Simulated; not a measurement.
# Cs2Ag, LDA: a self-consistent calculation at fixed positions

Program: an electronic-structure code (development build), plane waves with its own PAW datasets. The cell is a known structure type with other elements put in, at an estimated volume. It was generated, and needn't be a real material.

## Input

Lengths are in Å, energies in eV and positions fractional. Keys for the starting density, mixing and convergence are left out.

```yaml
crystal:
  lattice:
    - [0.0, 4.057343, 4.057343]
    - [4.057343, 0.0, 4.057343]
    - [4.057343, 4.057343, 0.0]
  atoms:
    - { symbol: Cs, position: [0.25, 0.25, 0.25] }
    - { symbol: Cs, position: [0.75, 0.75, 0.75] }
    - { symbol: Ag, position: [0.0, 0.0, 0.0] }
kpoints:
  mp_grid: { grid: [4, 4, 4], shift: [0.0, 0.0, 0.0] }
magnetization:
  spin_polarized: false
scf:
  occupations: { method: fermi_dirac }
  lower_state_search: "off"
hamiltonian:
  pseudopotentials: { kind: paw }
  xc: lda
basis:
  ecutwfc: 420
```

## Result

- Free energy: -18467.5050 eV per cell, -6155.8350 eV per atom (its zero depends on the PAW datasets)
- Energy extrapolated to zero smearing: -18467.4546 eV per cell
- Valence electrons: 37
- k-points at the start of the run: 8
- Spin: not polarised

Electrons near each atom are the smooth valence density's integral over a sphere (radii in Å: Cs 1.40, Ag 1.40). The spheres may overlap, only waves up to 11 Å⁻¹ are summed, and the values aren't ionic charges.

| Atom | Electrons |
|---|---|
| Cs 1 | 6.68 |
| Cs 2 | 6.68 |
| Ag 3 | 18.04 |

Long-wave Fourier components of the smooth valence density, as its integral over the cell times exp(-iG·r), in electrons:

| h k l | d, Å | Re | Im |
|---|---|---|---|
| 0 0 1 | 4.685 | 16.0 | 0.00 |
| 0 1 0 | 4.685 | 16.0 | 0.00 |
| 1 0 0 | 4.685 | 16.0 | 0.00 |
| 1 1 1 | 4.685 | 16.0 | 0.00 |
| 0 1 1 | 4.057 | 5.69 | 0.00 |
| 1 0 1 | 4.057 | 5.69 | 0.00 |
| 1 1 0 | 4.057 | 5.69 | 0.00 |
| 0 1 -1 | 2.869 | 17.6 | 0.00 |
| 1 0 -1 | 2.869 | 17.6 | 0.00 |
| 1 1 2 | 2.869 | 17.6 | 0.00 |
| 1 2 1 | 2.869 | 17.6 | 0.00 |
| 1 -1 0 | 2.869 | 17.6 | 0.00 |
| 2 1 1 | 2.869 | 17.6 | 0.00 |
| 0 1 2 | 2.447 | 10.6 | 0.00 |

This state isn't known to be the ground state.
